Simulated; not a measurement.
# Mg4In4, PBE: a self-consistent calculation at fixed positions

Program: an electronic-structure code (development build), plane waves with its own PAW datasets. The cell is strained, with displaced atoms. It was generated, and needn't be a real material.

## Input

Lengths are in Å, energies in eV and positions fractional. Keys for the starting density, mixing and convergence are left out.

```yaml
crystal:
  lattice:
    - [4.526847, 0.061643, -0.039265]
    - [0.061643, 4.600653, -0.03972]
    - [-0.075306, -0.076179, 8.586204]
  atoms:
    - { symbol: Mg, position: [0.988225, 0.519967, 0.246721] }
    - { symbol: Mg, position: [0.973278, 0.490003, 0.738218] }
    - { symbol: Mg, position: [0.497653, 0.994542, 0.245275] }
    - { symbol: Mg, position: [0.480998, 0.019156, 0.75979] }
    - { symbol: In, position: [0.002627, 0.024166, 0.004702] }
    - { symbol: In, position: [0.998273, 0.007173, 0.493922] }
    - { symbol: In, position: [0.499572, 0.499373, 0.996082] }
    - { symbol: In, position: [0.481394, 0.524342, 0.494593] }
kpoints:
  mp_grid: { grid: [4, 4, 2], shift: [0.0, 0.5, 0.5] }
magnetization:
  spin_polarized: false
scf:
  occupations: { method: gaussian, width: 0.1319 }
  lower_state_search: "off"
hamiltonian:
  pseudopotentials: { kind: paw }
  xc: pbe
basis:
  ecutwfc: 420
```

## Result

- Free energy: -30087.1577 eV per cell, -3760.8947 eV per atom (its zero depends on the PAW datasets)
- Energy extrapolated to zero smearing: -30087.1411 eV per cell
- Valence electrons: 92
- k-points at the start of the run: 16
- Spin: not polarised

Electrons near each atom are the smooth valence density's integral over a sphere (radii in Å: Mg 1.40, In 1.40). The spheres may overlap, only waves up to 11 Å⁻¹ are summed, and the values aren't ionic charges.

| Atom | Electrons |
|---|---|
| Mg 1 | 8.90 |
| Mg 2 | 8.88 |
| Mg 3 | 8.90 |
| Mg 4 | 8.88 |
| In 5 | 11.51 |
| In 6 | 11.50 |
| In 7 | 11.51 |
| In 8 | 11.50 |

Long-wave Fourier components of the smooth valence density, as the integral over the cell of the density times exp(-iG·r), in electrons:

| h k l | d, Å | Re | Im |
|---|---|---|---|
| 0 0 1 | 8.584 | 0.36 | -0.96 |
| 0 1 0 | 4.599 | 0.01 | -0.68 |
| 1 0 0 | 4.525 | -0.01 | -0.36 |
| 0 0 2 | 4.292 | 6.41 | 0.28 |
| 0 1 -1 | 4.083 | -1.81 | -1.82 |
| 1 0 -1 | 4.032 | -1.26 | 1.25 |
| 0 1 1 | 4.025 | 3.69 | -3.09 |
| 1 0 1 | 3.975 | -1.15 | 0.06 |
| 1 1 0 | 3.270 | 3.29 | -3.55 |
| 1 -1 0 | 3.183 | 2.92 | -0.14 |
| 0 1 -2 | 3.165 | -0.02 | -1.26 |
| 1 0 -2 | 3.141 | -0.22 | 0.84 |
| 0 1 2 | 3.111 | -0.08 | 0.83 |
| 1 0 2 | 3.088 | 0.48 | -4.29 |

This state isn't known to be the ground state.
